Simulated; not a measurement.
# HCs2Ge6, r2SCAN: a self-consistent calculation at fixed positions

Program: an electronic-structure code (development build), plane waves with its own PAW datasets. The cell is a known structure type with other elements put in, at an estimated volume, with no exact symmetry. It was generated, and needn't be a real material.

## Input

Lengths are in Å, energies in eV and positions fractional. Keys for the starting density, mixing and convergence are left out.

```yaml
crystal:
  lattice:
    - [-0.00305382, 4.7229436, 4.76098581]
    - [4.75495277, 0.03511945, 4.72281253]
    - [4.78292917, 4.71274772, 0.00714306]
  atoms:
    - { symbol: H, position: [0.982005, 0.022822, 0.012212] }
    - { symbol: Cs, position: [0.247667, 0.233929, 0.264361] }
    - { symbol: Cs, position: [0.758943, 0.765234, 0.760818] }
    - { symbol: Ge, position: [0.233501, 0.76106, 0.7666] }
    - { symbol: Ge, position: [0.813387, 0.246036, 0.749683] }
    - { symbol: Ge, position: [0.742557, 0.222653, 0.244411] }
    - { symbol: Ge, position: [0.205453, 0.786436, 0.243582] }
    - { symbol: Ge, position: [0.746449, 0.776319, 0.244147] }
    - { symbol: Ge, position: [0.223188, 0.216764, 0.798469] }
kpoints:
  mp_grid: { grid: [4, 4, 4], shift: [0.5, 0.0, 0.5] }
magnetization:
  spin_polarized: false
scf:
  occupations: { method: fermi_dirac }
  lower_state_search: "off"
hamiltonian:
  pseudopotentials: { kind: paw }
  xc: r2scan
basis:
  ecutwfc: 500
```

## Result

- Free energy: -37198.8461 eV per cell, -4133.2051 eV per atom (its zero depends on the PAW datasets)
- Energy extrapolated to zero smearing: -37198.7785 eV per cell
- Valence electrons: 103
- k-points at the start of the run: 32
- Spin: not polarised

Electrons near each atom are the smooth valence density's integral over a sphere (radii in Å: H 0.66, Cs 1.40, Ge 1.40). The spheres may overlap, only waves up to 11 Å⁻¹ are summed, and the values aren't ionic charges.

| Atom | Electrons |
|---|---|
| H 1 | 0.57 |
| Cs 2 | 6.82 |
| Cs 3 | 6.79 |
| Ge 4 | 12.57 |
| Ge 5 | 12.67 |
| Ge 6 | 12.65 |
| Ge 7 | 12.63 |
| Ge 8 | 12.58 |
| Ge 9 | 12.66 |

Long-wave Fourier components of the smooth valence density, as its integral over the cell times exp(-iG·r), in electrons:

| h k l | d, Å | Re | Im |
|---|---|---|---|
| 1 0 0 | 5.489 | 11.9 | -0.17 |
| 1 1 1 | 5.484 | 11.0 | -0.40 |
| 0 0 1 | 5.472 | 7.03 | -0.65 |
| 0 1 0 | 5.430 | 12.7 | -0.19 |
| 0 1 1 | 4.770 | 13.3 | -4.24 |
| 1 1 0 | 4.738 | 13.1 | -3.22 |
| 1 0 1 | 4.700 | 14.6 | 2.02 |
| 1 0 -1 | 3.373 | -12.2 | -7.78 |
| 1 1 2 | 3.357 | -11.6 | -3.25 |
| 2 1 1 | 3.353 | -9.16 | 4.37 |
| 1 2 1 | 3.351 | -11.6 | -8.63 |
| 1 -1 0 | 3.339 | -10.3 | 0.24 |
| 0 1 -1 | 3.321 | -10.8 | 1.79 |
| 0 1 2 | 2.878 | -3.62 | -0.53 |

This state isn't known to be the ground state.
